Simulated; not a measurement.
# Li2Be2B2O6, RPBE: a self-consistent calculation at fixed positions

Program: an electronic-structure code (development build), plane waves with its own PAW datasets. The cell is strained, with displaced atoms. It was generated, and needn't be a real material.

## Input

Lengths are in Å, energies in eV and positions fractional. Keys for the starting density, mixing and convergence are left out.

```yaml
crystal:
  lattice:
    - [4.723395, 0.052974, -0.004944]
    - [2.365132, 4.167786, 0.019592]
    - [1.870003, 1.557087, 5.519906]
  atoms:
    - { symbol: Li, position: [0.752176, 0.11774, 0.158031] }
    - { symbol: Li, position: [0.259484, 0.873775, 0.836531] }
    - { symbol: Be, position: [0.351472, 0.740682, 0.339822] }
    - { symbol: Be, position: [0.627363, 0.299753, 0.656593] }
    - { symbol: B, position: [0.077445, 0.405223, 0.272276] }
    - { symbol: B, position: [0.93707, 0.594876, 0.734115] }
    - { symbol: O, position: [0.124164, 0.703128, 0.205043] }
    - { symbol: O, position: [0.866001, 0.306562, 0.804822] }
    - { symbol: O, position: [0.325547, 0.095232, 0.26298] }
    - { symbol: O, position: [0.659635, 0.890181, 0.739854] }
    - { symbol: O, position: [0.247866, 0.588858, 0.656044] }
    - { symbol: O, position: [0.74807, 0.427802, 0.327514] }
kpoints:
  mp_grid: { grid: [5, 5, 3], shift: [0.5, 0.0, 0.0] }
magnetization:
  spin_polarized: false
scf:
  occupations: { method: cold, width: 0.04 }
  lower_state_search: "off"
hamiltonian:
  pseudopotentials: { kind: paw }
  xc: rpbe
basis:
  ecutwfc: 420
```

## Result

- Free energy: -4341.8632 eV per cell, -361.8219 eV per atom (its zero depends on the PAW datasets)
- Energy extrapolated to zero smearing: -4341.8632 eV per cell
- Valence electrons: 52
- k-points at the start of the run: 38
- Spin: not polarised

Electrons near each atom are the smooth valence density's integral over a sphere (radii in Å: Li 1.40, Be 1.31, B 1.15, O 0.95). The spheres may overlap, only waves up to 11 Å⁻¹ are summed, and the values aren't ionic charges.

| Atom | Electrons |
|---|---|
| Li 1 | 3.63 |
| Li 2 | 3.66 |
| Be 3 | 4.26 |
| Be 4 | 3.58 |
| B 5 | 4.89 |
| B 6 | 5.03 |
| O 7 | 5.91 |
| O 8 | 5.89 |
| O 9 | 5.98 |
| O 10 | 5.92 |
| O 11 | 5.99 |
| O 12 | 5.90 |

Long-wave Fourier components of the smooth valence density, as its integral over the cell times exp(-iG·r), in electrons:

| h k l | d, Å | Re | Im |
|---|---|---|---|
| 0 0 1 | 5.514 | -2.38 | -0.38 |
| 1 0 0 | 4.036 | 3.73 | -0.17 |
| 0 1 0 | 3.984 | -3.88 | 1.11 |
| 1 1 1 | 3.938 | -0.82 | -0.64 |
| 1 1 0 | 3.780 | 1.50 | -1.07 |
| 0 1 1 | 3.752 | 0.94 | -0.91 |
| 1 0 1 | 3.518 | -3.06 | 0.25 |
| 1 0 -1 | 3.046 | 7.17 | 1.49 |
| 0 1 -1 | 2.877 | 7.90 | -0.38 |
| 1 1 2 | 2.831 | 18.0 | 0.73 |
| 0 0 2 | 2.757 | -23.5 | 0.19 |
| 1 1 -1 | 2.661 | 1.71 | -0.18 |
| 0 1 2 | 2.627 | 5.71 | -0.63 |
| 1 0 2 | 2.455 | -7.38 | -0.26 |

This state isn't known to be the ground state.
